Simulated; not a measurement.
# EuScC2, a composed functional: a self-consistent calculation at fixed positions

Program: an electronic-structure code (development build), plane waves with its own PAW datasets. The cell is a known structure type with other elements put in, at an estimated volume. It was generated, and needn't be a real material.

## Input

Lengths are in Å, energies in eV and positions fractional. Keys for the starting density, mixing and convergence are left out.

```yaml
crystal:
  lattice:
    - [1.786416, 3.094163, 0.0]
    - [-1.786416, 3.094163, 0.0]
    - [0.0, -2.062773, 6.292792]
  atoms:
    - { symbol: Eu, position: [0.0, 0.0, 0.0] }
    - { symbol: Sc, position: [0.5, 0.5, 0.5] }
    - { symbol: C, position: [0.23958, 0.23958, 0.71874] }
    - { symbol: C, position: [0.76042, 0.76042, 0.28126] }
kpoints:
  mp_grid: { grid: [6, 6, 3], shift: [0.0, 0.0, 0.0] }
magnetization:
  spin_polarized: false
scf:
  occupations: { method: gaussian, width: 0.053 }
  lower_state_search: "off"
hamiltonian:
  pseudopotentials: { kind: paw }
  xc: { exchange: { rpw86: 0.48, pbe: 0.52 }, correlation: lyp }
basis:
  ecutwfc: 420
```

## Result

- Free energy: -11433.8246 eV per cell, -2858.4562 eV per atom (its zero depends on the PAW datasets)
- Energy extrapolated to zero smearing: -11433.8185 eV per cell
- Valence electrons: 36
- k-points at the start of the run: 34
- Spin: not polarised

Electrons near each atom are the smooth valence density's integral over a sphere (radii in Å: Eu 1.40, Sc 1.40, C 1.06). The spheres may overlap, only waves up to 11 Å⁻¹ are summed, and the values aren't ionic charges.

| Atom | Electrons |
|---|---|
| Eu 1 | 14.72 |
| Sc 2 | 9.50 |
| C 3 | 3.50 |
| C 4 | 3.50 |

Long-wave Fourier components of the smooth valence density, as its integral over the cell times exp(-iG·r), in electrons:

| h k l | d, Å | Re | Im |
|---|---|---|---|
| 0 0 1 | 6.293 | 3.65 | 0.00 |
| 0 0 2 | 3.146 | 11.8 | 0.00 |
| 0 1 0 | 3.053 | 3.66 | 0.00 |
| 1 1 -1 | 3.053 | 3.66 | 0.00 |
| 1 0 0 | 3.053 | 3.66 | 0.00 |
| 0 1 -1 | 2.940 | 10.9 | 0.00 |
| 1 0 -1 | 2.940 | 10.9 | 0.00 |
| 1 1 0 | 2.940 | 10.9 | 0.00 |
| 1 1 -2 | 2.588 | 17.7 | 0.00 |
| 0 1 1 | 2.588 | 17.7 | 0.00 |
| 1 0 1 | 2.588 | 17.7 | 0.00 |
| 0 1 -2 | 2.393 | 3.55 | 0.00 |
| 1 1 1 | 2.393 | 3.55 | 0.00 |
| 1 0 -2 | 2.393 | 3.55 | 0.00 |

A later search on this cell and these settings reached a state 1.1 meV per atom lower, so the state above isn't the ground state.
